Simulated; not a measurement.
# O8Br2In2, r2SCAN: a self-consistent calculation at fixed positions

Program: an electronic-structure code (development build), plane waves with its own PAW datasets. The cell is a known structure type with other elements put in, then strained and with its atoms displaced. It was generated, and needn't be a real material.

## Input

Lengths are in Å, energies in eV and positions fractional. Keys for the starting density, mixing and convergence are left out.

```yaml
crystal:
  lattice:
    - [5.103524, -0.00753, -0.007242]
    - [-0.009003, 6.125909, -0.025209]
    - [-0.143247, -0.022305, 5.446111]
  atoms:
    - { symbol: O, position: [0.253879, 0.122785, 0.599819] }
    - { symbol: O, position: [0.755876, 0.108986, 0.909702] }
    - { symbol: O, position: [0.753771, 0.869634, 0.39523] }
    - { symbol: O, position: [0.239064, 0.875402, 0.099188] }
    - { symbol: O, position: [0.299423, 0.392842, 0.05634] }
    - { symbol: O, position: [0.714756, 0.397379, 0.432249] }
    - { symbol: O, position: [0.714411, 0.610966, 0.940538] }
    - { symbol: O, position: [0.291669, 0.599025, 0.563] }
    - { symbol: Br, position: [0.500902, 0.667259, 0.261272] }
    - { symbol: Br, position: [0.499022, 0.333611, 0.742414] }
    - { symbol: In, position: [0.005509, 0.181473, 0.244106] }
    - { symbol: In, position: [0.006277, 0.819282, 0.755962] }
kpoints:
  mp_grid: { grid: [4, 3, 4], shift: [0.5, 0.5, 0.5] }
magnetization:
  spin_polarized: false
scf:
  occupations: { method: fermi_dirac }
  lower_state_search: "off"
hamiltonian:
  pseudopotentials: { kind: paw }
  xc: r2scan
total_charge: 2
basis:
  ecutwfc: 500
```

## Result

- Free energy: -21348.6877 eV per cell, -1779.0573 eV per atom (its zero depends on the PAW datasets)
- Energy extrapolated to zero smearing: -21348.5322 eV per cell
- Valence electrons: 86
- k-points at the start of the run: 24
- Spin: not polarised

Electrons near each atom are the smooth valence density's integral over a sphere (radii in Å: O 0.95, Br 1.40, In 1.40). The spheres may overlap, only waves up to 11 Å⁻¹ are summed, and the values aren't ionic charges.

| Atom | Electrons |
|---|---|
| O 1 | 5.47 |
| O 2 | 5.42 |
| O 3 | 5.47 |
| O 4 | 5.45 |
| O 5 | 5.44 |
| O 6 | 5.44 |
| O 7 | 5.42 |
| O 8 | 5.46 |
| Br 9 | 6.04 |
| Br 10 | 5.97 |
| In 11 | 11.05 |
| In 12 | 11.07 |

Long-wave Fourier components of the smooth valence density, as its integral over the cell times exp(-iG·r), in electrons:

| h k l | d, Å | Re | Im |
|---|---|---|---|
| 0 1 0 | 6.126 | 2.44 | 0.59 |
| 0 0 1 | 5.446 | 0.77 | -0.43 |
| 1 0 0 | 5.101 | 6.12 | -0.54 |
| 0 1 -1 | 4.087 | 7.85 | 0.10 |
| 0 1 1 | 4.053 | -5.38 | 0.28 |
| 1 -1 0 | 3.926 | 16.1 | -0.54 |
| 1 1 0 | 3.914 | 14.5 | 0.31 |
| 1 0 -1 | 3.776 | 0.34 | 0.48 |
| 1 0 1 | 3.673 | 2.10 | 0.13 |
| 1 1 -1 | 3.219 | 18.8 | 0.80 |
| 1 -1 -1 | 3.209 | -16.9 | 0.46 |
| 1 -1 1 | 3.161 | 17.0 | -0.13 |
| 1 1 1 | 3.139 | -16.6 | 0.78 |
| 0 2 0 | 3.063 | -7.16 | 0.16 |

This state isn't known to be the ground state.
